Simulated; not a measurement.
# K2Sc2S4, r2SCAN: a self-consistent calculation at fixed positions

Program: an electronic-structure code (development build), plane waves with its own PAW datasets. The cell is a slab in vacuum. It was generated, and needn't be a real material.

## Input

Lengths are in Å, energies in eV and positions fractional. Keys for the starting density, mixing and convergence are left out.

```yaml
crystal:
  lattice:
    - [7.590636, 0.0, 0.0]
    - [-0.994754, -3.733524, 0.0]
    - [0.0, 0.0, 14.970088]
  atoms:
    - { symbol: K, position: [0.947481, 0.011981, 0.025406] }
    - { symbol: K, position: [0.935891, 0.504162, 0.250488] }
    - { symbol: Sc, position: [0.468431, 0.909501, 0.138057] }
    - { symbol: Sc, position: [0.369067, 0.35066, 0.33845] }
    - { symbol: S, position: [0.673877, 0.408431, 0.057366] }
    - { symbol: S, position: [0.593567, 0.922201, 0.294881] }
    - { symbol: S, position: [0.264154, 0.229128, 0.174588] }
    - { symbol: S, position: [0.17153, 0.710851, 0.415066] }
kpoints:
  mp_grid: { grid: [3, 5, 1], shift: [0.0, 0.0, 0.0] }
magnetization:
  spin_polarized: false
scf:
  occupations: { method: fermi_dirac }
  lower_state_search: "off"
hamiltonian:
  pseudopotentials: { kind: paw }
  xc: r2scan
basis:
  ecutwfc: 500
```

## Result

- Free energy: -11002.1672 eV per cell, -1375.2709 eV per atom (its zero depends on the PAW datasets)
- Energy extrapolated to zero smearing: -11002.1670 eV per cell
- Valence electrons: 64
- k-points at the start of the run: 8
- Spin: not polarised

Electrons near each atom are the smooth valence density's integral over a sphere (radii in Å: K 1.40, Sc 1.40, S 1.32). The spheres may overlap, only waves up to 11 Å⁻¹ are summed, and the values aren't ionic charges.

| Atom | Electrons |
|---|---|
| K 1 | 7.89 |
| K 2 | 7.86 |
| Sc 3 | 9.61 |
| Sc 4 | 9.39 |
| S 5 | 5.37 |
| S 6 | 5.41 |
| S 7 | 5.51 |
| S 8 | 5.23 |

Long-wave Fourier components of the smooth valence density, as its integral over the cell times exp(-iG·r), in electrons:

| h k l | d, Å | Re | Im |
|---|---|---|---|
| 0 0 1 | 14.970 | 11.1 | -43.1 |
| 0 0 2 | 7.485 | -7.26 | -3.77 |
| 1 0 0 | 7.335 | -6.28 | -5.55 |
| 1 0 1 | 6.587 | -5.55 | 18.6 |
| 1 0 -1 | 6.587 | 7.25 | 1.95 |
| 1 0 2 | 5.239 | 12.9 | 7.03 |
| 1 0 -2 | 5.239 | 0.90 | 1.62 |
| 0 0 3 | 4.990 | 8.58 | -6.41 |
| 1 0 3 | 4.126 | -0.41 | 9.43 |
| 1 0 -3 | 4.126 | 7.82 | 0.06 |
| 0 0 4 | 3.743 | -1.69 | -7.59 |
| 1 -1 0 | 3.739 | -1.70 | -0.50 |
| 0 1 0 | 3.733 | 1.60 | -2.66 |
| 2 0 0 | 3.667 | 8.53 | 9.24 |

This state isn't known to be the ground state.
